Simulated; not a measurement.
# SrO6GeTe, a composed functional: a self-consistent calculation at fixed positions

Program: an electronic-structure code (development build), plane waves with its own PAW datasets. The cell is strained, with displaced atoms. It was generated, and needn't be a real material.

## Input

Lengths are in Å, energies in eV and positions fractional. Keys for the starting density, mixing and convergence are left out.

```yaml
crystal:
  lattice:
    - [2.526091, 4.386964, -0.002199]
    - [-2.532851, 4.390867, 0.007205]
    - [-0.010032, 0.003083, 5.367059]
  atoms:
    - { symbol: Sr, position: [0.993775, 0.004575, 0.999183] }
    - { symbol: O, position: [0.377919, 0.620018, 0.312742] }
    - { symbol: O, position: [0.988986, 0.38828, 0.308171] }
    - { symbol: O, position: [0.623928, 0.997961, 0.310415] }
    - { symbol: O, position: [0.986348, 0.6367, 0.688557] }
    - { symbol: O, position: [0.62639, 0.383493, 0.690656] }
    - { symbol: O, position: [0.377743, 0.995814, 0.684219] }
    - { symbol: Ge, position: [0.665602, 0.661974, 0.497237] }
    - { symbol: Te, position: [0.334691, 0.338408, 0.501221] }
kpoints:
  mp_grid: { grid: [4, 4, 4], shift: [0.0, 0.0, 0.5] }
magnetization:
  spin_polarized: false
scf:
  occupations: { method: fermi_dirac }
  lower_state_search: "off"
hamiltonian:
  pseudopotentials: { kind: paw }
  xc: { exchange: r2scan, correlation: pbesol }
basis:
  ecutwfc: 500
```

## Result

- Free energy: -18296.5480 eV per cell, -2032.9498 eV per atom (its zero depends on the PAW datasets)
- Energy extrapolated to zero smearing: -18296.5480 eV per cell
- Valence electrons: 76
- k-points at the start of the run: 32
- Spin: not polarised

Electrons near each atom are the smooth valence density's integral over a sphere (radii in Å: Sr 1.40, O 0.95, Ge 1.40, Te 1.40). The spheres may overlap, only waves up to 11 Å⁻¹ are summed, and the values aren't ionic charges.

| Atom | Electrons |
|---|---|
| Sr 1 | 7.99 |
| O 2 | 5.92 |
| O 3 | 5.87 |
| O 4 | 5.87 |
| O 5 | 5.86 |
| O 6 | 5.90 |
| O 7 | 5.87 |
| Ge 8 | 14.87 |
| Te 9 | 15.54 |

Long-wave Fourier components of the smooth valence density, as the integral over the cell of the density times exp(-iG·r), in electrons:

| h k l | d, Å | Re | Im |
|---|---|---|---|
| 0 0 1 | 5.367 | -29.9 | -0.14 |
| 1 1 0 | 4.389 | -8.64 | 0.16 |
| 0 1 0 | 4.386 | -10.1 | 0.31 |
| 1 0 0 | 4.380 | -9.52 | 0.83 |
| 0 1 1 | 3.402 | 17.2 | -0.21 |
| 1 1 1 | 3.399 | 16.3 | 0.53 |
| 1 0 -1 | 3.398 | 17.1 | -0.12 |
| 1 1 -1 | 3.396 | 16.1 | -0.02 |
| 0 1 -1 | 3.390 | 17.3 | -1.10 |
| 1 0 1 | 3.389 | 17.2 | 0.09 |
| 0 0 2 | 2.683 | 3.21 | 0.04 |
| 1 2 0 | 2.534 | 8.47 | -0.06 |
| 2 1 0 | 2.531 | 8.99 | -0.07 |
| 1 -1 0 | 2.530 | 9.13 | -0.51 |

This state isn't known to be the ground state.
